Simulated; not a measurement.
# YH2, a composed functional: a self-consistent calculation at fixed positions

Program: an electronic-structure code (development build), plane waves with its own PAW datasets. The cell is a known structure type with other elements put in, at an estimated volume. It was generated, and needn't be a real material.

## Input

Lengths are in Å, energies in eV and positions fractional. Keys for the starting density, mixing and convergence are left out.

```yaml
crystal:
  lattice:
    - [0.0, 2.74005, 2.74005]
    - [2.74005, 0.0, 2.74005]
    - [2.74005, 2.74005, 0.0]
  atoms:
    - { symbol: "Y", position: [0.0, 0.0, 0.0] }
    - { symbol: H, position: [0.25, 0.25, 0.25] }
    - { symbol: H, position: [0.75, 0.75, 0.75] }
kpoints:
  mp_grid: { grid: [3, 3, 3], shift: [0, 0, 0] }
magnetization:
  spin_polarized: false
scf:
  occupations: { method: fermi_dirac }
hamiltonian:
  pseudopotentials: { kind: paw }
  xc: { preset: r2scan0, exx: 0.054 }
basis:
  ecutwfc: 500
```

## Result

The hybrid ran on the mesh above. Its free energy and density were then corrected to a 6×6×6 mesh, by adding the change that an r2SCAN run showed between the two meshes.

- Free energy: -3893.7481 eV per cell, -1297.9160 eV per atom (its zero depends on the PAW datasets)
- Valence electrons: 13
- k-points at the start of the run: 4
- Spin: not polarised

Electrons near each atom are the smooth valence density's integral over a sphere (radii in Å: Y 1.40, H 0.66). The spheres may overlap, only waves up to 11 Å⁻¹ are summed, and the values aren't ionic charges.

| Atom | Electrons |
|---|---|
| Y 1 | 8.71 |
| H 2 | 0.66 |
| H 3 | 0.66 |

Long-wave Fourier components of the smooth valence density, as its integral over the cell times exp(-iG·r), in electrons:

| h k l | d, Å | Re | Im |
|---|---|---|---|
| 0 0 1 | 3.164 | 5.45 | 0.00 |
| 0 1 0 | 3.164 | 5.45 | 0.00 |
| 1 0 0 | 3.164 | 5.45 | 0.00 |
| 1 1 1 | 3.164 | 5.45 | 0.00 |
| 0 1 1 | 2.740 | 3.29 | 0.00 |
| 1 0 1 | 2.740 | 3.29 | 0.00 |
| 1 1 0 | 2.740 | 3.29 | 0.00 |
| 0 1 -1 | 1.938 | 3.61 | 0.00 |
| 1 0 -1 | 1.938 | 3.61 | 0.00 |
| 1 1 2 | 1.938 | 3.61 | 0.00 |
| 1 2 1 | 1.938 | 3.61 | 0.00 |
| 1 -1 0 | 1.938 | 3.61 | 0.00 |
| 2 1 1 | 1.938 | 3.61 | 0.00 |
| 0 1 2 | 1.652 | 1.77 | 0.00 |

This state isn't known to be the ground state.
